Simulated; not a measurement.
# Fe2Br4N2Ag2O2C2, a composed functional: a self-consistent calculation at fixed positions

Program: an electronic-structure code (development build), plane waves with its own PAW datasets. The cell is a stack of two films. It was generated, and needn't be a real material.

## Input

Lengths are in Å, energies in eV and positions fractional. Keys for the starting density, mixing and convergence are left out.

```yaml
crystal:
  lattice:
    - [3.704335, -0.015892, -0.04187]
    - [0.027847, -6.282713, -0.008922]
    - [-0.143399, 0.017438, 12.158194]
  atoms:
    - { symbol: Fe, position: [0.701539, 0.22839, 0.13356] }
    - { symbol: Fe, position: [0.201087, 0.237751, 0.411855] }
    - { symbol: Br, position: [0.205151, 0.479928, 0.048529] }
    - { symbol: Br, position: [0.704137, 0.4646, 0.321781] }
    - { symbol: Br, position: [0.200956, 0.986156, 0.228449] }
    - { symbol: Br, position: [0.718044, 0.982749, 0.50444] }
    - { symbol: "N", position: [0.303102, 0.197976, 0.763023] }
    - { symbol: "N", position: [0.881413, 0.703031, 0.941952] }
    - { symbol: Ag, position: [0.095853, 0.939683, 0.849962] }
    - { symbol: Ag, position: [0.106832, 0.456771, 0.851615] }
    - { symbol: O, position: [0.527235, 0.193963, 0.590964] }
    - { symbol: O, position: [0.645759, 0.705756, 0.694654] }
    - { symbol: C, position: [0.430127, 0.205156, 0.672743] }
    - { symbol: C, position: [0.773108, 0.706866, 0.605299] }
kpoints:
  mp_grid: { grid: [5, 3, 2], shift: [0.0, 0.0, 0.0] }
magnetization:
  spin_polarized: false
scf:
  occupations: { method: fermi_dirac }
  lower_state_search: "off"
hamiltonian:
  pseudopotentials: { kind: paw }
  xc:
    exchange: { pbe: { weight: 1.0, kappa: 1.282, mu: 0.1723 } }
    correlation: pbe
basis:
  ecutwfc: 420
```

## Result

- Free energy: -37461.3843 eV per cell, -2675.8132 eV per atom (its zero depends on the PAW datasets)
- Energy extrapolated to zero smearing: -37461.0803 eV per cell
- Valence electrons: 128
- k-points at the start of the run: 16
- Spin: not polarised

Electrons near each atom are the smooth valence density's integral over a sphere (radii in Å: Fe 1.40, Br 1.40, N 1.02, Ag 1.40, O 0.95, C 1.06). The spheres may overlap, only waves up to 11 Å⁻¹ are summed, and the values aren't ionic charges.

| Atom | Electrons |
|---|---|
| Fe 1 | 15.08 |
| Fe 2 | 15.15 |
| Br 3 | 6.12 |
| Br 4 | 6.02 |
| Br 5 | 6.00 |
| Br 6 | 6.53 |
| N 7 | 5.42 |
| N 8 | 4.55 |
| Ag 9 | 18.14 |
| Ag 10 | 18.25 |
| O 11 | 6.40 |
| O 12 | 5.92 |
| C 13 | 6.30 |
| C 14 | 4.54 |

Long-wave Fourier components of the smooth valence density, as its integral over the cell times exp(-iG·r), in electrons:

| h k l | d, Å | Re | Im |
|---|---|---|---|
| 0 0 1 | 12.156 | 9.97 | 16.6 |
| 0 1 0 | 6.282 | 3.17 | -27.7 |
| 0 0 2 | 6.078 | -8.11 | 19.6 |
| 0 1 -1 | 5.587 | 9.57 | 8.52 |
| 0 1 1 | 5.575 | -28.2 | 7.66 |
| 0 1 -2 | 4.374 | 3.09 | 3.64 |
| 0 1 2 | 4.362 | -6.65 | -6.23 |
| 0 0 3 | 4.052 | -27.2 | -4.90 |
| 1 0 0 | 3.704 | 15.4 | -11.7 |
| 1 0 -1 | 3.566 | 5.34 | -13.4 |
| 1 0 1 | 3.520 | 30.5 | 8.91 |
| 0 1 -3 | 3.409 | 9.96 | 7.65 |
| 0 1 3 | 3.401 | -34.5 | 12.4 |
| 1 1 0 | 3.203 | -12.9 | 6.92 |

This state isn't known to be the ground state.
